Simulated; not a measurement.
# Se4In2ZnS, r2SCAN: a self-consistent calculation at fixed positions

Program: an electronic-structure code (development build), plane waves with its own PAW datasets. The cell is a crystal's, with a point defect. It was generated, and needn't be a real material.

## Input

Lengths are in Å, energies in eV and positions fractional. Keys for the starting density, mixing and convergence are left out.

```yaml
crystal:
  lattice:
    - [-0.00017, 6.060702, -0.00262]
    - [6.059392, -0.00017, -0.004129]
    - [3.03374, 3.032886, -6.0577]
  atoms:
    - { symbol: Se, position: [0.370653, 0.37472, 0.750112] }
    - { symbol: Se, position: [0.611292, 0.065473, 0.282718] }
    - { symbol: Se, position: [0.864759, 0.899994, 0.724112] }
    - { symbol: Se, position: [0.220747, 0.699521, 0.264415] }
    - { symbol: In, position: [0.728657, 0.237674, 0.488892] }
    - { symbol: Zn, position: [0.051103, 0.02462, 0.9768] }
    - { symbol: In, position: [0.419368, 0.491796, 0.033399] }
    - { symbol: S, position: [0.603689, 0.928546, 0.980561] }
kpoints:
  mp_grid: { grid: [4, 4, 3], shift: [0.5, 0.5, 0.5] }
magnetization:
  spin_polarized: false
scf:
  occupations: { method: fermi_dirac }
  lower_state_search: "off"
hamiltonian:
  pseudopotentials: { kind: paw }
  xc: r2scan
total_charge: 2
basis:
  ecutwfc: 500
```

## Result

- Free energy: -37379.5251 eV per cell, -4672.4406 eV per atom (its zero depends on the PAW datasets)
- Energy extrapolated to zero smearing: -37379.5086 eV per cell
- Valence electrons: 106
- k-points at the start of the run: 24
- Spin: not polarised

Electrons near each atom are the smooth valence density's integral over a sphere (radii in Å: Se 1.40, In 1.40, Zn 1.40, S 1.32). The spheres may overlap, only waves up to 11 Å⁻¹ are summed, and the values aren't ionic charges.

| Atom | Electrons |
|---|---|
| Se 1 | 14.93 |
| Se 2 | 14.85 |
| Se 3 | 15.26 |
| Se 4 | 14.88 |
| In 5 | 11.39 |
| Zn 6 | 10.89 |
| In 7 | 11.30 |
| S 8 | 5.64 |

Long-wave Fourier components of the smooth valence density, as its integral over the cell times exp(-iG·r), in electrons:

| h k l | d, Å | Re | Im |
|---|---|---|---|
| 0 0 1 | 6.054 | 8.56 | -0.79 |
| 0 1 1 | 5.422 | 7.84 | 5.94 |
| 1 0 1 | 5.422 | -5.99 | -7.76 |
| 1 0 0 | 5.418 | -13.0 | 0.42 |
| 0 1 0 | 5.416 | 14.6 | -4.83 |
| 1 -1 0 | 4.285 | 7.11 | 14.1 |
| 1 1 1 | 4.285 | -3.05 | -12.2 |
| 1 1 2 | 3.500 | 14.2 | -37.0 |
| 1 -1 -1 | 3.498 | 22.0 | -42.1 |
| 1 -1 1 | 3.497 | 27.3 | 50.1 |
| 1 1 0 | 3.495 | 26.2 | 42.9 |
| 0 1 2 | 3.361 | 0.66 | -6.04 |
| 1 0 2 | 3.361 | 4.34 | 6.89 |
| 1 0 -1 | 3.358 | 4.68 | -23.5 |

This state isn't known to be the ground state.
